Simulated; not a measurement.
# W2Li2F8Co, BLYP: a self-consistent calculation at fixed positions

Program: an electronic-structure code (development build), plane waves with its own PAW datasets. The cell is a known structure type with other elements put in, at an estimated volume. It was generated, and needn't be a real material.

## Input

Lengths are in Å, energies in eV and positions fractional. Keys for the starting density, mixing and convergence are left out.

```yaml
crystal:
  lattice:
    - [5.25156681, 0.0, 0.0]
    - [-2.57635025, 5.41358711, 0.0]
    - [0.16143229, 2.33958512, 5.79377225]
  atoms:
    - { symbol: W, position: [0.2643, 0.5337, 0.6649], spin: -1.0 }
    - { symbol: W, position: [0.7357, 0.4663, 0.3351], spin: -1.0 }
    - { symbol: Li, position: [0.027, 0.072, 0.254] }
    - { symbol: Li, position: [0.973, 0.928, 0.746] }
    - { symbol: F, position: [0.9678, 0.2421, 0.9231] }
    - { symbol: F, position: [0.0322, 0.7579, 0.0769] }
    - { symbol: F, position: [0.5136, 0.7499, 0.81] }
    - { symbol: F, position: [0.4864, 0.2501, 0.19] }
    - { symbol: F, position: [0.5482, 0.7218, 0.3299] }
    - { symbol: F, position: [0.4518, 0.2782, 0.6701] }
    - { symbol: F, position: [0.0437, 0.7276, 0.543] }
    - { symbol: F, position: [0.9563, 0.2724, 0.457] }
    - { symbol: Co, position: [0.5, 0.0, 0.0], spin: 3.0 }
kpoints:
  mp_grid: { grid: [4, 4, 3], shift: [0.5, 0.0, 0.0] }
magnetization:
  spin_polarized: true
scf:
  occupations: { method: gaussian, width: 0.0208 }
hamiltonian:
  pseudopotentials: { kind: paw }
  xc: blyp
basis:
  ecutwfc: 420
```

## Result

- Free energy: -32847.3738 eV per cell, -2526.7211 eV per atom (its zero depends on the PAW datasets)
- Energy extrapolated to zero smearing: -32847.3731 eV per cell
- Valence electrons: 107
- k-points at the start of the run: 24
- Spin: collinear
- Total spin moment of the cell: about -3.7 μB

Electrons near each atom are the smooth valence density's integral over a sphere (radii in Å: W 1.40, Li 1.40, F 0.96, Co 1.39). The spheres may overlap, only waves up to 11 Å⁻¹ are summed, and the values aren't ionic charges. The spin moments are the program's own, from other spheres that don't overlap.

| Atom | Electrons | Spin moment, μB |
|---|---|---|
| W 1 | 12.82 | -1.09 |
| W 2 | 12.82 | -1.09 |
| Li 3 | 2.73 | 0.00 |
| Li 4 | 2.73 | 0.00 |
| F 5 | 6.77 | -0.07 |
| F 6 | 6.77 | -0.07 |
| F 7 | 6.78 | -0.09 |
| F 8 | 6.78 | -0.09 |
| F 9 | 6.74 | -0.06 |
| F 10 | 6.74 | -0.06 |
| F 11 | 6.76 | -0.07 |
| F 12 | 6.76 | -0.07 |
| Co 13 | 16.17 | 1.78 |

Long-wave Fourier components of the smooth valence density, as its integral over the cell times exp(-iG·r), in electrons:

| h k l | d, Å | Re | Im |
|---|---|---|---|
| 0 0 1 | 5.794 | 1.33 | 0.00 |
| 0 1 0 | 5.020 | -5.21 | 0.00 |
| 0 1 1 | 4.782 | 24.4 | 0.00 |
| 1 -1 0 | 4.653 | -13.1 | 0.00 |
| 1 0 0 | 4.651 | -12.4 | 0.00 |
| 1 0 1 | 4.031 | 4.41 | 0.00 |
| 1 -1 -1 | 3.932 | 6.88 | 0.00 |
| 1 -1 1 | 3.385 | -28.9 | 0.00 |
| 1 0 -1 | 3.325 | -27.2 | 0.00 |
| 0 1 -1 | 3.241 | 26.9 | 0.00 |
| 0 1 2 | 3.052 | 17.4 | 0.00 |
| 1 1 1 | 2.946 | -24.8 | 0.00 |
| 1 -2 -1 | 2.908 | -23.7 | 0.00 |
| 0 0 2 | 2.897 | 3.78 | 0.00 |

This state isn't known to be the ground state.
